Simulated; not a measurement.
# S6Tl6B2, r2SCAN: a self-consistent calculation at fixed positions

Program: an electronic-structure code (development build), plane waves with its own PAW datasets. The cell is disordered. It was generated, and needn't be a real material.

## Input

Lengths are in Å, energies in eV and positions fractional. Keys for the starting density, mixing and convergence are left out.

```yaml
crystal:
  lattice:
    - [7.768043, -0.151161, -0.928098]
    - [0.703822, 6.592149, -0.590161]
    - [-1.169419, -1.397383, 7.255963]
  atoms:
    - { symbol: S, position: [0.28422, 0.559304, 0.765963] }
    - { symbol: S, position: [0.109776, 0.776818, 0.063395] }
    - { symbol: Tl, position: [0.687862, 0.456157, 0.468233] }
    - { symbol: Tl, position: [0.884299, 0.90416, 0.54219] }
    - { symbol: Tl, position: [0.293722, 0.804189, 0.482466] }
    - { symbol: Tl, position: [0.566807, 0.197674, 0.7335] }
    - { symbol: B, position: [0.985411, 0.444948, 0.788848] }
    - { symbol: B, position: [0.593836, 0.704147, 0.813293] }
    - { symbol: S, position: [0.372652, 0.961897, 0.987156] }
    - { symbol: S, position: [0.111871, 0.252468, 0.374594] }
    - { symbol: S, position: [0.324185, 0.38464, 0.191061] }
    - { symbol: S, position: [0.040747, 0.145622, 0.956716] }
    - { symbol: Tl, position: [0.82318, 0.530443, 0.108087] }
    - { symbol: Tl, position: [0.767408, 0.038171, 0.131144] }
kpoints:
  mp_grid: { grid: [3, 3, 3], shift: [0.0, 0.0, 0.5] }
magnetization:
  spin_polarized: false
scf:
  occupations: { method: fermi_dirac, width: 0.041 }
  lower_state_search: "off"
hamiltonian:
  pseudopotentials: { kind: paw }
  xc: r2scan
basis:
  ecutwfc: 500
```

## Result

- Free energy: -74488.4547 eV per cell, -5320.6039 eV per atom (its zero depends on the PAW datasets)
- Energy extrapolated to zero smearing: -74488.4298 eV per cell
- Valence electrons: 120
- k-points at the start of the run: 14
- Spin: not polarised

Electrons near each atom are the smooth valence density's integral over a sphere (radii in Å: S 1.32, Tl 1.40, B 1.15). The spheres may overlap, only waves up to 11 Å⁻¹ are summed, and the values aren't ionic charges.

| Atom | Electrons |
|---|---|
| S 1 | 4.99 |
| S 2 | 5.02 |
| Tl 3 | 11.21 |
| Tl 4 | 11.17 |
| Tl 5 | 11.17 |
| Tl 6 | 11.17 |
| B 7 | 1.99 |
| B 8 | 2.05 |
| S 9 | 4.96 |
| S 10 | 4.96 |
| S 11 | 4.96 |
| S 12 | 5.04 |
| Tl 13 | 11.21 |
| Tl 14 | 11.22 |

Long-wave Fourier components of the smooth valence density, as the integral over the cell of the density times exp(-iG·r), in electrons:

| h k l | d, Å | Re | Im |
|---|---|---|---|
| 1 0 0 | 7.540 | 3.42 | 13.5 |
| 0 0 1 | 6.937 | -2.70 | -3.48 |
| 0 1 0 | 6.373 | 2.78 | -0.17 |
| 1 0 -1 | 5.894 | 0.64 | 13.2 |
| 0 1 -1 | 5.500 | 0.59 | -10.3 |
| 1 1 -1 | 4.989 | -5.81 | -1.20 |
| 1 1 0 | 4.919 | 13.6 | 4.04 |
| 1 -1 0 | 4.817 | -6.19 | -8.41 |
| 1 0 1 | 4.566 | 9.39 | -9.27 |
| 0 1 1 | 4.161 | 3.56 | -3.12 |
| 1 -1 1 | 4.045 | -3.18 | -0.47 |
| 1 -1 -1 | 3.874 | -6.74 | 9.70 |
| 2 0 0 | 3.770 | -18.8 | 7.19 |
| 2 0 -1 | 3.727 | -2.95 | -15.7 |

This state isn't known to be the ground state.
